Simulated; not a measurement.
# Na5SCoO2, PBEsol +U: a self-consistent calculation at fixed positions

Program: an electronic-structure code (development build), plane waves with its own PAW datasets. The cell matches entry 1534561 of the Crystallography Open Database, at 0.973 times its volume per atom.

## Input

Lengths are in Å, energies in eV and positions fractional. Keys for the starting density, mixing and convergence are left out.

```yaml
crystal:
  lattice:
    - [4.55601458, 0.0, 0.0]
    - [0.0, 4.55601458, 0.0]
    - [0.0, 0.0, 7.98246416]
  atoms:
    - { symbol: Na, position: [0.0, 0.0, 0.5] }
    - { symbol: S, position: [0.5, 0.5, 0.5] }
    - { symbol: Na, position: [0.0, 0.5, 0.2558] }
    - { symbol: Na, position: [0.5, 0.0, 0.2558] }
    - { symbol: Na, position: [0.0, 0.5, 0.7442] }
    - { symbol: Na, position: [0.5, 0.0, 0.7442] }
    - { symbol: Co, position: [0.0, 0.0, 0.0] }
    - { symbol: O, position: [0.0, 0.0, 0.2187] }
    - { symbol: O, position: [0.0, 0.0, 0.7813] }
  symmetry: { detect: false, time_reversal: true }
kpoints:
  mp_grid: { grid: [4, 4, 3], shift: [0.0, 0.0, 0.5] }
magnetization:
  spin_polarized: true
scf:
  occupations: { method: fermi_dirac, width: 0.031 }
  lower_state_search: "off"
hamiltonian:
  pseudopotentials: { kind: paw }
  xc: pbesol
  hubbard: { projectors: atomic, sites: [{ species: Co, l: d, u_eff: 5.64 }] }
basis:
  ecutwfc: 420
```

## Result

- Free energy: -14481.4282 eV per cell, -1609.0476 eV per atom (its zero depends on the PAW datasets)
- Energy extrapolated to zero smearing: -14481.4282 eV per cell
- Valence electrons: 80
- k-points at the start of the run: 26
- Spin: collinear
- Total spin moment of the cell: about 2.0 μB

Electrons near each atom are the smooth valence density's integral over a sphere (radii in Å: Na 1.40, S 1.32, Co 1.39, O 0.95). The spheres may overlap, only waves up to 11 Å⁻¹ are summed, and the values aren't ionic charges. The spin moments are the program's own, from other spheres that don't overlap.

| Atom | Electrons | Spin moment, μB |
|---|---|---|
| Na 1 | 8.42 | 0.00 |
| S 2 | 5.24 | 0.00 |
| Na 3 | 8.41 | 0.00 |
| Na 4 | 8.41 | 0.00 |
| Na 5 | 8.41 | 0.00 |
| Na 6 | 8.41 | 0.00 |
| Co 7 | 17.40 | 1.70 |
| O 8 | 5.71 | 0.05 |
| O 9 | 5.71 | 0.05 |

Eigenvalues of the Hubbard occupation matrices (spin up; spin down):

- Co 7 3d: 0.87 0.99 0.99 1.00 1.00; 0.12 0.12 0.78 0.98 0.98

Long-wave Fourier components of the smooth valence density, as its integral over the cell times exp(-iG·r), in electrons:

| h k l | d, Å | Re | Im |
|---|---|---|---|
| 0 0 1 | 7.982 | 3.25 | 0.00 |
| 0 1 0 | 4.556 | 28.9 | 0.00 |
| 1 0 0 | 4.556 | 28.9 | 0.00 |
| 0 0 2 | 3.991 | -13.6 | 0.00 |
| 0 1 1 | 3.957 | 12.8 | 0.00 |
| 0 1 -1 | 3.957 | 12.8 | 0.00 |
| 1 0 1 | 3.957 | 12.8 | 0.00 |
| 1 0 -1 | 3.957 | 12.8 | 0.00 |
| 1 1 0 | 3.222 | 4.87 | 0.00 |
| 1 -1 0 | 3.222 | 4.87 | 0.00 |
| 0 1 2 | 3.002 | 8.06 | 0.00 |
| 0 1 -2 | 3.002 | 8.06 | 0.00 |
| 1 0 2 | 3.002 | 8.07 | 0.00 |
| 1 0 -2 | 3.002 | 8.06 | 0.00 |

This state isn't known to be the ground state.
